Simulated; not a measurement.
# Cu2Na2Ag2, r2SCAN with spin-orbit coupling: a self-consistent calculation at fixed positions

Program: an electronic-structure code (development build), plane waves with its own PAW datasets. The cell is a known structure type with other elements put in, at an estimated volume. It was generated, and needn't be a real material.

## Input

Lengths are in Å, energies in eV and positions fractional. Keys for the starting density, mixing and convergence are left out.

```yaml
crystal:
  lattice:
    - [4.062038, 0.0, 0.0]
    - [0.0, 4.062038, 0.0]
    - [0.0, 0.0, 6.593856]
  atoms:
    - { symbol: Cu, position: [0.75, 0.25, 0.5] }
    - { symbol: Cu, position: [0.25, 0.75, 0.5] }
    - { symbol: Na, position: [0.25, 0.25, 0.166] }
    - { symbol: Na, position: [0.75, 0.75, 0.834] }
    - { symbol: Ag, position: [0.25, 0.25, 0.723] }
    - { symbol: Ag, position: [0.75, 0.75, 0.277] }
kpoints:
  mp_grid: { grid: [5, 5, 3], shift: [0.5, 0.5, 0.0] }
magnetization:
  noncollinear: true
  spin_orbit: true
scf:
  occupations: { method: gaussian, width: 0.1747 }
hamiltonian:
  pseudopotentials: { kind: paw_fr }
  xc: r2scan
basis:
  ecutwfc: 500
```

## Result

- Free energy: -31427.3630 eV per cell, -5237.8938 eV per atom (its zero depends on the PAW datasets)
- Energy extrapolated to zero smearing: -31427.3492 eV per cell
- Valence electrons: 94
- k-points at the start of the run: 12
- Spin: spinor wavefunctions, with every site's spin moment under 0.01 μB

Electrons near each atom are the smooth valence density's integral over a sphere (radii in Å: Cu 1.40, Na 1.40, Ag 1.40). The spheres may overlap, only waves up to 11 Å⁻¹ are summed, and the values aren't ionic charges.

| Atom | Electrons |
|---|---|
| Cu 1 | 18.58 |
| Cu 2 | 18.58 |
| Na 3 | 8.37 |
| Na 4 | 8.37 |
| Ag 5 | 18.22 |
| Ag 6 | 18.22 |

Long-wave Fourier components of the smooth valence density, as its integral over the cell times exp(-iG·r), in electrons:

| h k l | d, Å | Re | Im |
|---|---|---|---|
| 0 0 1 | 6.594 | -33.3 | 0.00 |
| 0 1 1 | 3.458 | 15.2 | 0.00 |
| 0 1 -1 | 3.458 | -15.2 | 0.00 |
| 1 0 1 | 3.458 | 15.2 | 0.00 |
| 1 0 -1 | 3.458 | -15.2 | 0.00 |
| 0 0 2 | 3.297 | -1.91 | 0.00 |
| 1 1 0 | 2.872 | -8.88 | 0.00 |
| 1 -1 0 | 2.872 | 8.88 | 0.00 |
| 1 1 1 | 2.633 | -29.8 | 0.00 |
| 1 1 -1 | 2.633 | -29.8 | 0.00 |
| 1 -1 1 | 2.633 | 29.8 | 0.00 |
| 1 -1 -1 | 2.633 | 29.8 | 0.00 |
| 0 1 2 | 2.560 | -18.2 | 0.00 |
| 0 1 -2 | 2.560 | 18.2 | 0.00 |

This state isn't known to be the ground state.
